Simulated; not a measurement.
# Cl4Se4Nb2, PBE: a self-consistent calculation at fixed positions

Program: an electronic-structure code (development build), plane waves with its own PAW datasets. The cell is strained, with displaced atoms. It was generated, and needn't be a real material.

## Input

Lengths are in Å, energies in eV and positions fractional. Keys for the starting density, mixing and convergence are left out.

```yaml
crystal:
  lattice:
    - [6.472599, 0.05642, -0.116642]
    - [-3.181094, 5.652015, -0.029874]
    - [-2.798429, 1.651818, 6.781996]
  atoms:
    - { symbol: Cl, position: [0.569613, 0.317587, 0.225734] }
    - { symbol: Cl, position: [0.406505, 0.602952, 0.754174] }
    - { symbol: Se, position: [0.921714, 0.13838, 0.656776] }
    - { symbol: Se, position: [0.093148, 0.920389, 0.338181] }
    - { symbol: Cl, position: [0.15751, 0.489744, 0.189524] }
    - { symbol: Cl, position: [0.812473, 0.511605, 0.783665] }
    - { symbol: Se, position: [0.22779, 0.038107, 0.871652] }
    - { symbol: Se, position: [0.75341, 0.961715, 0.142674] }
    - { symbol: Nb, position: [0.109475, 0.227388, 0.993281] }
    - { symbol: Nb, position: [0.900426, 0.749296, 0.013702] }
kpoints:
  mp_grid: { grid: [4, 3, 3], shift: [0.5, 0.5, 0.5] }
magnetization:
  spin_polarized: false
scf:
  occupations: { method: fermi_dirac, width: 0.0131 }
  lower_state_search: "off"
hamiltonian:
  pseudopotentials: { kind: paw }
  xc: pbe
basis:
  ecutwfc: 420
```

## Result

- Free energy: -35305.5483 eV per cell, -3530.5548 eV per atom (its zero depends on the PAW datasets)
- Energy extrapolated to zero smearing: -35305.5483 eV per cell
- Valence electrons: 118
- k-points at the start of the run: 18
- Spin: not polarised

Electrons near each atom are the smooth valence density's integral over a sphere (radii in Å: Cl 1.28, Se 1.40, Nb 1.40). The spheres may overlap, only waves up to 11 Å⁻¹ are summed, and the values aren't ionic charges.

| Atom | Electrons |
|---|---|
| Cl 1 | 6.18 |
| Cl 2 | 6.17 |
| Se 3 | 15.12 |
| Se 4 | 15.17 |
| Cl 5 | 6.27 |
| Cl 6 | 6.23 |
| Se 7 | 15.56 |
| Se 8 | 15.27 |
| Nb 9 | 11.68 |
| Nb 10 | 11.44 |

Long-wave Fourier components of the smooth valence density, as its integral over the cell times exp(-iG·r), in electrons:

| h k l | d, Å | Re | Im |
|---|---|---|---|
| 0 0 1 | 6.755 | 30.3 | -1.18 |
| 0 1 0 | 5.532 | 31.6 | -5.56 |
| 1 0 0 | 5.482 | 38.0 | -1.75 |
| 1 -1 -1 | 5.287 | 17.0 | -3.35 |
| 1 -1 0 | 5.012 | 28.4 | -0.30 |
| 1 0 -1 | 4.915 | -0.30 | -2.01 |
| 0 1 1 | 4.854 | 15.5 | -4.52 |
| 0 1 -1 | 3.871 | -6.72 | 6.58 |
| 1 0 1 | 3.807 | 9.30 | -0.39 |
| 1 -1 -2 | 3.638 | -36.4 | -6.70 |
| 0 0 2 | 3.378 | -12.4 | -2.80 |
| 1 -1 1 | 3.378 | 6.64 | -2.45 |
| 1 1 0 | 3.295 | 13.4 | -3.72 |
| 1 0 -2 | 3.273 | -24.0 | -2.16 |

This state isn't known to be the ground state.
